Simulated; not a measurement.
# C2Br6F6Si2, r2SCAN: a self-consistent calculation at fixed positions

Program: an electronic-structure code (development build), plane waves with its own PAW datasets. The cell is a known structure type with other elements put in, at an estimated volume. It was generated, and needn't be a real material.

## Input

Lengths are in Å, energies in eV and positions fractional. Keys for the starting density, mixing and convergence are left out.

```yaml
crystal:
  lattice:
    - [6.062662, 4.885431, 0.0]
    - [6.062662, -4.885431, 0.0]
    - [0.307715, 0.0, -6.477093]
  atoms:
    - { symbol: C, position: [0.3542, 0.3542, 0.2408] }
    - { symbol: C, position: [0.6458, 0.6458, 0.7592] }
    - { symbol: Br, position: [0.3005, 0.9488, 0.19383] }
    - { symbol: Br, position: [0.0512, 0.6995, 0.80617] }
    - { symbol: Br, position: [0.6995, 0.0512, 0.80617] }
    - { symbol: Br, position: [0.9488, 0.3005, 0.19383] }
    - { symbol: F, position: [0.37036, 0.37036, 0.0265] }
    - { symbol: F, position: [0.62964, 0.62964, 0.9735] }
    - { symbol: Br, position: [0.17275, 0.17275, 0.6389] }
    - { symbol: Br, position: [0.82725, 0.82725, 0.3611] }
    - { symbol: Si, position: [0.19175, 0.19175, 0.31805] }
    - { symbol: Si, position: [0.80825, 0.80825, 0.68195] }
    - { symbol: F, position: [0.52016, 0.29056, 0.3157] }
    - { symbol: F, position: [0.70944, 0.47984, 0.6843] }
    - { symbol: F, position: [0.47984, 0.70944, 0.6843] }
    - { symbol: F, position: [0.29056, 0.52016, 0.3157] }
kpoints:
  mp_grid: { grid: [3, 3, 3], shift: [0.5, 0.5, 0.0] }
magnetization:
  spin_polarized: false
scf:
  occupations: { method: fermi_dirac }
  lower_state_search: "off"
hamiltonian:
  pseudopotentials: { kind: paw }
  xc: r2scan
basis:
  ecutwfc: 500
```

## Result

- Free energy: -23399.7933 eV per cell, -1462.4871 eV per atom (its zero depends on the PAW datasets)
- Energy extrapolated to zero smearing: -23399.7933 eV per cell
- Valence electrons: 100
- k-points at the start of the run: 10
- Spin: not polarised

Electrons near each atom are the smooth valence density's integral over a sphere (radii in Å: C 1.06, Br 1.40, F 0.96, Si 1.40). The spheres may overlap, only waves up to 11 Å⁻¹ are summed, and the values aren't ionic charges.

| Atom | Electrons |
|---|---|
| C 1 | 5.08 |
| C 2 | 5.08 |
| Br 3 | 6.26 |
| Br 4 | 6.26 |
| Br 5 | 6.26 |
| Br 6 | 6.26 |
| F 7 | 6.82 |
| F 8 | 6.82 |
| Br 9 | 6.26 |
| Br 10 | 6.26 |
| Si 11 | 4.45 |
| Si 12 | 4.45 |
| F 13 | 6.83 |
| F 14 | 6.83 |
| F 15 | 6.83 |
| F 16 | 6.83 |

Long-wave Fourier components of the smooth valence density, as its integral over the cell times exp(-iG·r), in electrons:

| h k l | d, Å | Re | Im |
|---|---|---|---|
| 0 1 0 | 7.605 | -14.6 | 0.00 |
| 1 0 0 | 7.605 | -14.6 | 0.00 |
| 0 0 1 | 6.477 | 0.86 | 0.00 |
| 1 1 0 | 6.056 | -3.07 | 0.00 |
| 0 1 1 | 5.005 | -23.3 | 0.00 |
| 1 0 1 | 5.005 | -23.3 | 0.00 |
| 1 -1 0 | 4.885 | 24.5 | 0.00 |
| 0 1 -1 | 4.860 | 15.2 | 0.00 |
| 1 0 -1 | 4.860 | 15.2 | 0.00 |
| 1 1 1 | 4.532 | 14.6 | 0.00 |
| 1 1 -1 | 4.322 | -14.6 | 0.00 |
| 1 -1 1 | 3.900 | 0.87 | 0.00 |
| 1 -1 -1 | 3.900 | 0.87 | 0.00 |
| 0 2 0 | 3.802 | -7.85 | 0.00 |

This state isn't known to be the ground state.
